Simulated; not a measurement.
# Y2V2O8, r2SCAN: a self-consistent calculation at fixed positions

Program: an electronic-structure code (development build), plane waves with its own PAW datasets. The cell is a known structure type with other elements put in, then strained and with its atoms displaced. It was generated, and needn't be a real material.

## Input

Lengths are in Å, energies in eV and positions fractional. Keys for the starting density, mixing and convergence are left out.

```yaml
crystal:
  lattice:
    - [-3.271136, 3.462183, 3.131652]
    - [3.23028, -3.529128, 3.160555]
    - [3.355202, 3.613195, -3.205817]
  atoms:
    - { symbol: "Y", position: [0.005882, 0.998747, 0.009035] }
    - { symbol: "Y", position: [0.751998, 0.259282, 0.510361] }
    - { symbol: V, position: [0.493847, 0.494463, 0.997192] }
    - { symbol: V, position: [0.266685, 0.755515, 0.495819] }
    - { symbol: O, position: [0.513405, 0.312506, 0.204719] }
    - { symbol: O, position: [0.055232, 0.374336, 0.313686] }
    - { symbol: O, position: [0.110038, 0.312114, 0.785299] }
    - { symbol: O, position: [0.071246, 0.763523, 0.700556] }
    - { symbol: O, position: [0.222248, 0.914804, 0.296446] }
    - { symbol: O, position: [0.669187, 0.486069, 0.79954] }
    - { symbol: O, position: [0.61828, 0.921058, 0.694357] }
    - { symbol: O, position: [0.685855, 0.868959, 0.1927] }
kpoints:
  mp_grid: { grid: [4, 4, 4], shift: [0.5, 0.5, 0.5] }
magnetization:
  spin_polarized: false
scf:
  occupations: { method: fermi_dirac }
  lower_state_search: "off"
hamiltonian:
  pseudopotentials: { kind: paw }
  xc: r2scan
basis:
  ecutwfc: 500
```

## Result

- Free energy: -18118.2116 eV per cell, -1509.8510 eV per atom (its zero depends on the PAW datasets)
- Energy extrapolated to zero smearing: -18118.2116 eV per cell
- Valence electrons: 96
- k-points at the start of the run: 32
- Spin: not polarised

Electrons near each atom are the smooth valence density's integral over a sphere (radii in Å: Y 1.40, V 1.40, O 0.95). The spheres may overlap, only waves up to 11 Å⁻¹ are summed, and the values aren't ionic charges.

| Atom | Electrons |
|---|---|
| Y 1 | 9.26 |
| Y 2 | 9.35 |
| V 3 | 14.06 |
| V 4 | 14.40 |
| O 5 | 5.71 |
| O 6 | 5.83 |
| O 7 | 5.73 |
| O 8 | 5.78 |
| O 9 | 5.77 |
| O 10 | 5.85 |
| O 11 | 5.80 |
| O 12 | 5.82 |

Long-wave Fourier components of the smooth valence density, as its integral over the cell times exp(-iG·r), in electrons:

| h k l | d, Å | Re | Im |
|---|---|---|---|
| 0 0 1 | 4.879 | -0.94 | 0.23 |
| 1 -1 0 | 4.761 | -0.20 | -0.09 |
| 0 1 -1 | 4.750 | -2.04 | -0.72 |
| 1 0 0 | 4.652 | -2.59 | -2.43 |
| 1 0 -1 | 4.578 | -1.45 | 2.67 |
| 0 1 0 | 4.519 | -2.52 | 2.72 |
| 1 -1 1 | 3.536 | 33.8 | -1.20 |
| 1 -1 -1 | 3.292 | 33.9 | -1.30 |
| 1 1 -1 | 3.145 | -0.50 | 2.68 |
| 0 1 -2 | 2.843 | -8.57 | 10.7 |
| 1 0 1 | 2.787 | -9.42 | 8.56 |
| 1 -2 1 | 2.783 | -10.5 | -11.5 |
| 2 -1 0 | 2.756 | -9.78 | 10.2 |
| 1 0 -2 | 2.739 | -11.1 | -9.10 |

This state isn't known to be the ground state.
